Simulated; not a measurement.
# CrNaSe2, PBE: a self-consistent calculation at fixed positions

Program: an electronic-structure code (development build), plane waves with its own PAW datasets. The cell is a known structure type with other elements put in, at an estimated volume. It was generated, and needn't be a real material.

## Input

Lengths are in Å, energies in eV and positions fractional. Keys for the starting density, mixing and convergence are left out.

```yaml
crystal:
  lattice:
    - [0.0, -1.926103, 3.185673]
    - [0.957224, -3.597518, 0.0]
    - [7.238848, 0.0, 0.0]
  atoms:
    - { symbol: Cr, position: [0.0, 0.0, 0.0] }
    - { symbol: Na, position: [0.5, 0.0, 0.5] }
    - { symbol: Se, position: [0.264, 0.472, 0.792] }
    - { symbol: Se, position: [0.736, 0.528, 0.208] }
kpoints:
  mp_grid: { grid: [6, 6, 3], shift: [0.0, 0.5, 0.5] }
magnetization:
  spin_polarized: false
scf:
  occupations: { method: fermi_dirac }
  lower_state_search: "off"
hamiltonian:
  pseudopotentials: { kind: paw }
  xc: pbe
basis:
  ecutwfc: 420
```

## Result

- Free energy: -15804.1604 eV per cell, -3951.0401 eV per atom (its zero depends on the PAW datasets)
- Energy extrapolated to zero smearing: -15804.0427 eV per cell
- Valence electrons: 55
- k-points at the start of the run: 33
- Spin: not polarised

Electrons near each atom are the smooth valence density's integral over a sphere (radii in Å: Cr 1.40, Na 1.40, Se 1.40). The spheres may overlap, only waves up to 11 Å⁻¹ are summed, and the values aren't ionic charges.

| Atom | Electrons |
|---|---|
| Cr 1 | 13.18 |
| Na 2 | 8.28 |
| Se 3 | 15.09 |
| Se 4 | 15.09 |

Long-wave Fourier components of the smooth valence density, as its integral over the cell times exp(-iG·r), in electrons:

| h k l | d, Å | Re | Im |
|---|---|---|---|
| 0 0 1 | 6.912 | 12.2 | 0.00 |
| 0 0 2 | 3.456 | -3.41 | 0.00 |
| 1 1 0 | 3.186 | 0.93 | 0.00 |
| 0 1 1 | 3.186 | 0.93 | 0.00 |
| 1 0 0 | 3.186 | 0.93 | 0.00 |
| 0 1 0 | 3.079 | -5.62 | 0.00 |
| 1 1 1 | 3.079 | -5.62 | 0.00 |
| 1 0 -1 | 3.079 | -5.62 | 0.00 |
| 0 1 2 | 2.738 | 34.3 | 0.00 |
| 1 0 1 | 2.738 | 34.3 | 0.00 |
| 1 1 -1 | 2.738 | 34.3 | 0.00 |
| 0 1 -1 | 2.545 | -6.11 | 0.00 |
| 1 0 -2 | 2.545 | -6.11 | 0.00 |
| 1 1 2 | 2.545 | -6.11 | 0.00 |

This state isn't known to be the ground state.
